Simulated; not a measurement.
# F2Ba2Pt2Pd, PBE: a self-consistent calculation at fixed positions

Program: an electronic-structure code (development build), plane waves with its own PAW datasets. The cell is a known structure type with other elements put in, at an estimated volume. It was generated, and needn't be a real material.

## Input

Lengths are in Å, energies in eV and positions fractional. Keys for the starting density, mixing and convergence are left out.

```yaml
crystal:
  lattice:
    - [0.0, 4.357114, 0.0]
    - [4.357114, 0.0, 0.0]
    - [2.178557, 2.178557, -7.391612]
  atoms:
    - { symbol: F, position: [0.75, 0.25, 0.5] }
    - { symbol: F, position: [0.25, 0.75, 0.5] }
    - { symbol: Ba, position: [0.3652, 0.3652, 0.2696] }
    - { symbol: Ba, position: [0.6348, 0.6348, 0.7304] }
    - { symbol: Pt, position: [0.5, 0.0, 0.0] }
    - { symbol: Pt, position: [0.0, 0.5, 0.0] }
    - { symbol: Pd, position: [0.0, 0.0, 0.0] }
kpoints:
  mp_grid: { grid: [4, 4, 3], shift: [0.0, 0.0, 0.0] }
magnetization:
  spin_polarized: false
scf:
  occupations: { method: fermi_dirac }
  lower_state_search: "off"
hamiltonian:
  pseudopotentials: { kind: paw }
  xc: pbe
basis:
  ecutwfc: 420
```

## Result

- Free energy: -45534.8422 eV per cell, -6504.9775 eV per atom (its zero depends on the PAW datasets)
- Energy extrapolated to zero smearing: -45534.7739 eV per cell
- Valence electrons: 88
- k-points at the start of the run: 17
- Spin: not polarised

Electrons near each atom are the smooth valence density's integral over a sphere (radii in Å: F 0.96, Ba 1.40, Pt 1.40, Pd 1.40). The spheres may overlap, only waves up to 11 Å⁻¹ are summed, and the values aren't ionic charges.

| Atom | Electrons |
|---|---|
| F 1 | 6.68 |
| F 2 | 6.68 |
| Ba 3 | 7.48 |
| Ba 4 | 7.48 |
| Pt 5 | 17.73 |
| Pt 6 | 17.73 |
| Pd 7 | 18.84 |

Long-wave Fourier components of the smooth valence density, as its integral over the cell times exp(-iG·r), in electrons:

| h k l | d, Å | Re | Im |
|---|---|---|---|
| 0 0 1 | 7.392 | 33.9 | 0.00 |
| 0 1 0 | 4.179 | 6.79 | 0.00 |
| 0 1 1 | 4.179 | 6.79 | 0.00 |
| 1 0 0 | 4.179 | 6.79 | 0.00 |
| 1 0 1 | 4.179 | 6.79 | 0.00 |
| 0 0 2 | 3.696 | 41.9 | 0.00 |
| 0 1 2 | 3.264 | 18.9 | 0.00 |
| 0 1 -1 | 3.264 | 18.9 | 0.00 |
| 1 0 2 | 3.264 | 18.9 | 0.00 |
| 1 0 -1 | 3.264 | 18.9 | 0.00 |
| 1 1 1 | 3.081 | -14.5 | 0.00 |
| 1 -1 0 | 3.081 | -14.5 | 0.00 |
| 1 1 0 | 2.844 | 0.41 | 0.00 |
| 1 1 2 | 2.844 | 0.41 | 0.00 |

This state isn't known to be the ground state.
